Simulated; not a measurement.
# NiRh2Se4, PBE: a self-consistent calculation at fixed positions

Program: an electronic-structure code (development build), plane waves with its own PAW datasets. The cell matches entry 1008058 of the Crystallography Open Database, at 0.975 times its volume per atom.

## Input

Lengths are in Å, energies in eV and positions fractional. Keys for the starting density, mixing and convergence are left out.

```yaml
crystal:
  lattice:
    - [0.0, 3.61784, 0.0]
    - [6.228285, 0.0, 0.0]
    - [-2.904038, 1.80892, -5.371448]
  atoms:
    - { symbol: Ni, position: [0.0, 0.0, 0.0] }
    - { symbol: Rh, position: [0.266, 0.712, 0.468] }
    - { symbol: Rh, position: [0.734, 0.288, 0.532] }
    - { symbol: Se, position: [0.366, 0.981, 0.268] }
    - { symbol: Se, position: [0.634, 0.019, 0.732] }
    - { symbol: Se, position: [0.882, 0.455, 0.236] }
    - { symbol: Se, position: [0.118, 0.545, 0.764] }
kpoints:
  mp_grid: { grid: [5, 4, 4], shift: [0.0, 0.0, 0.5] }
magnetization:
  spin_polarized: false
scf:
  occupations: { method: fermi_dirac }
  lower_state_search: "off"
hamiltonian:
  pseudopotentials: { kind: paw }
  xc: pbe
basis:
  ecutwfc: 420
```

## Result

- Free energy: -40524.0458 eV per cell, -5789.1494 eV per atom (its zero depends on the PAW datasets)
- Energy extrapolated to zero smearing: -40523.9829 eV per cell
- Valence electrons: 116
- k-points at the start of the run: 40
- Spin: not polarised

Electrons near each atom are the smooth valence density's integral over a sphere (radii in Å: Ni 1.38, Rh 1.40, Se 1.40). The spheres may overlap, only waves up to 11 Å⁻¹ are summed, and the values aren't ionic charges.

| Atom | Electrons |
|---|---|
| Ni 1 | 17.74 |
| Rh 2 | 16.56 |
| Rh 3 | 16.56 |
| Se 4 | 15.15 |
| Se 5 | 15.15 |
| Se 6 | 15.24 |
| Se 7 | 15.24 |

Long-wave Fourier components of the smooth valence density, as its integral over the cell times exp(-iG·r), in electrons:

| h k l | d, Å | Re | Im |
|---|---|---|---|
| 0 1 0 | 5.479 | 10.3 | 0.00 |
| 0 0 1 | 5.371 | -12.8 | 0.00 |
| 0 1 -1 | 5.296 | 16.3 | 0.00 |
| 1 0 0 | 3.429 | 13.7 | 0.00 |
| 1 0 1 | 3.429 | 13.7 | 0.00 |
| 0 1 1 | 3.158 | 15.5 | 0.00 |
| 1 1 0 | 3.128 | 11.5 | 0.00 |
| 1 -1 1 | 3.128 | 11.5 | 0.00 |
| 0 2 -1 | 3.112 | 17.2 | 0.00 |
| 0 1 -2 | 3.053 | 18.4 | 0.00 |
| 0 2 0 | 2.739 | 32.5 | 0.00 |
| 1 1 1 | 2.726 | -39.0 | 0.00 |
| 1 -1 0 | 2.726 | -39.0 | 0.00 |
| 0 0 2 | 2.686 | -8.63 | 0.00 |

This state isn't known to be the ground state.
